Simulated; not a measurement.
# Sr2NiN2, a composed functional: a self-consistent calculation at fixed positions

Program: an electronic-structure code (development build), plane waves with its own PAW datasets. The cell is a known structure type with other elements put in, at an estimated volume. It was generated, and needn't be a real material.

## Input

Lengths are in Å, energies in eV and positions fractional. Keys for the starting density, mixing and convergence are left out.

```yaml
crystal:
  lattice:
    - [0.0, 3.804073, 0.0]
    - [3.804073, 0.0, 0.0]
    - [1.902037, 1.902037, -6.379082]
  atoms:
    - { symbol: Sr, position: [0.3409, 0.3409, 0.3182] }
    - { symbol: Sr, position: [0.6591, 0.6591, 0.6818] }
    - { symbol: Ni, position: [0.0, 0.0, 0.0], spin: 2.0 }
    - { symbol: "N", position: [0.1449, 0.1449, 0.7102] }
    - { symbol: "N", position: [0.8551, 0.8551, 0.2898] }
kpoints:
  mp_grid: { grid: [5, 5, 3], shift: [0, 0, 0] }
magnetization:
  spin_polarized: true
scf:
  occupations: { method: fermi_dirac, width: 0.0491 }
hamiltonian:
  pseudopotentials: { kind: paw }
  xc:
    exchange: pbe
    correlation: pbe
    exx: [{ coeff: 0.212, omega: 0.45 }, { coeff: 0.035 }]
basis:
  ecutwfc: 420
```

## Result

- Free energy: -13700.9963 eV per cell, -2740.1993 eV per atom (its zero depends on the PAW datasets)
- Energy extrapolated to zero smearing: -13700.9963 eV per cell
- Valence electrons: 48
- k-points at the start of the run: 24
- Spin: collinear
- Total spin moment of the cell: about 2.0 μB

Electrons near each atom are the smooth valence density's integral over a sphere (radii in Å: Sr 1.40, Ni 1.38, N 1.02). The spheres may overlap, only waves up to 11 Å⁻¹ are summed, and the values aren't ionic charges. The spin moments are the program's own, from other spheres that don't overlap.

| Atom | Electrons | Spin moment, μB |
|---|---|---|
| Sr 1 | 8.12 | 0.01 |
| Sr 2 | 8.12 | 0.01 |
| Ni 3 | 17.94 | 1.27 |
| N 4 | 4.79 | 0.26 |
| N 5 | 4.79 | 0.26 |

Long-wave Fourier components of the smooth valence density, as its integral over the cell times exp(-iG·r), in electrons:

| h k l | d, Å | Re | Im |
|---|---|---|---|
| 0 0 1 | 6.379 | 7.63 | 0.00 |
| 0 1 0 | 3.646 | 13.5 | 0.00 |
| 0 1 1 | 3.646 | 13.5 | 0.00 |
| 1 0 0 | 3.646 | 13.5 | 0.00 |
| 1 0 1 | 3.646 | 13.5 | 0.00 |
| 0 0 2 | 3.189 | 0.71 | 0.00 |
| 0 1 2 | 2.835 | 15.7 | 0.00 |
| 0 1 -1 | 2.835 | 15.7 | 0.00 |
| 1 0 2 | 2.835 | 15.7 | 0.00 |
| 1 0 -1 | 2.835 | 15.7 | 0.00 |
| 1 1 1 | 2.690 | 27.1 | 0.00 |
| 1 -1 0 | 2.690 | 27.1 | 0.00 |
| 1 1 0 | 2.478 | 7.62 | 0.00 |
| 1 1 2 | 2.478 | 7.62 | 0.00 |

This state isn't known to be the ground state.
